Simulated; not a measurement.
# HSnGaCa, PBE with spin-orbit coupling: a self-consistent calculation at fixed positions

Program: an electronic-structure code (development build), plane waves with its own PAW datasets. The cell is strained, with displaced atoms. It was generated, and needn't be a real material.

## Input

Lengths are in Å, energies in eV and positions fractional. Keys for the starting density, mixing and convergence are left out.

```yaml
crystal:
  lattice:
    - [2.188559, 3.565831, 0.071556]
    - [-2.208229, 3.577187, -0.01798]
    - [0.101433, 0.035042, 5.061274]
  atoms:
    - { symbol: H, position: [0.638746, 0.640338, 0.038265] }
    - { symbol: Sn, position: [0.288375, 0.324517, 0.454754] }
    - { symbol: Ga, position: [0.596379, 0.761367, 0.621184] }
    - { symbol: Ca, position: [0.978756, 0.975176, 0.971013] }
kpoints:
  mp_grid: { grid: [5, 5, 4], shift: [0.0, 0.5, 0.5] }
magnetization:
  noncollinear: true
  spin_orbit: true
scf:
  occupations: { method: fermi_dirac }
hamiltonian:
  pseudopotentials: { kind: paw_fr }
  xc: pbe
basis:
  ecutwfc: 420
```

## Result

- Free energy: -11642.6124 eV per cell, -2910.6531 eV per atom (its zero depends on the PAW datasets)
- Energy extrapolated to zero smearing: -11642.6004 eV per cell
- Valence electrons: 38
- k-points at the start of the run: 50
- Spin: spinor wavefunctions, with every site's spin moment under 0.01 μB

Electrons near each atom are the smooth valence density's integral over a sphere (radii in Å: H 0.66, Sn 1.40, Ga 1.40, Ca 1.40). The spheres may overlap, only waves up to 11 Å⁻¹ are summed, and the values aren't ionic charges.

| Atom | Electrons |
|---|---|
| H 1 | 0.60 |
| Sn 2 | 12.43 |
| Ga 3 | 12.27 |
| Ca 4 | 8.44 |

Long-wave Fourier components of the smooth valence density, as its integral over the cell times exp(-iG·r), in electrons:

| h k l | d, Å | Re | Im |
|---|---|---|---|
| 0 0 1 | 5.058 | -10.5 | 5.77 |
| 0 1 0 | 3.752 | 2.31 | 3.11 |
| 1 0 0 | 3.733 | -4.68 | -2.15 |
| 1 1 0 | 3.571 | -7.39 | -0.59 |
| 1 0 1 | 3.066 | 6.57 | 1.77 |
| 0 1 -1 | 3.053 | 16.6 | -0.76 |
| 0 1 1 | 2.975 | -0.34 | 4.40 |
| 1 0 -1 | 2.945 | 17.8 | 8.47 |
| 1 1 1 | 2.938 | 20.7 | -0.26 |
| 1 1 -1 | 2.897 | 8.98 | 2.09 |
| 0 0 2 | 2.529 | 11.2 | -3.10 |
| 1 -1 0 | 2.197 | 14.0 | 7.55 |
| 1 0 2 | 2.136 | 9.02 | 3.23 |
| 0 1 -2 | 2.124 | -8.60 | -2.53 |

This state isn't known to be the ground state.
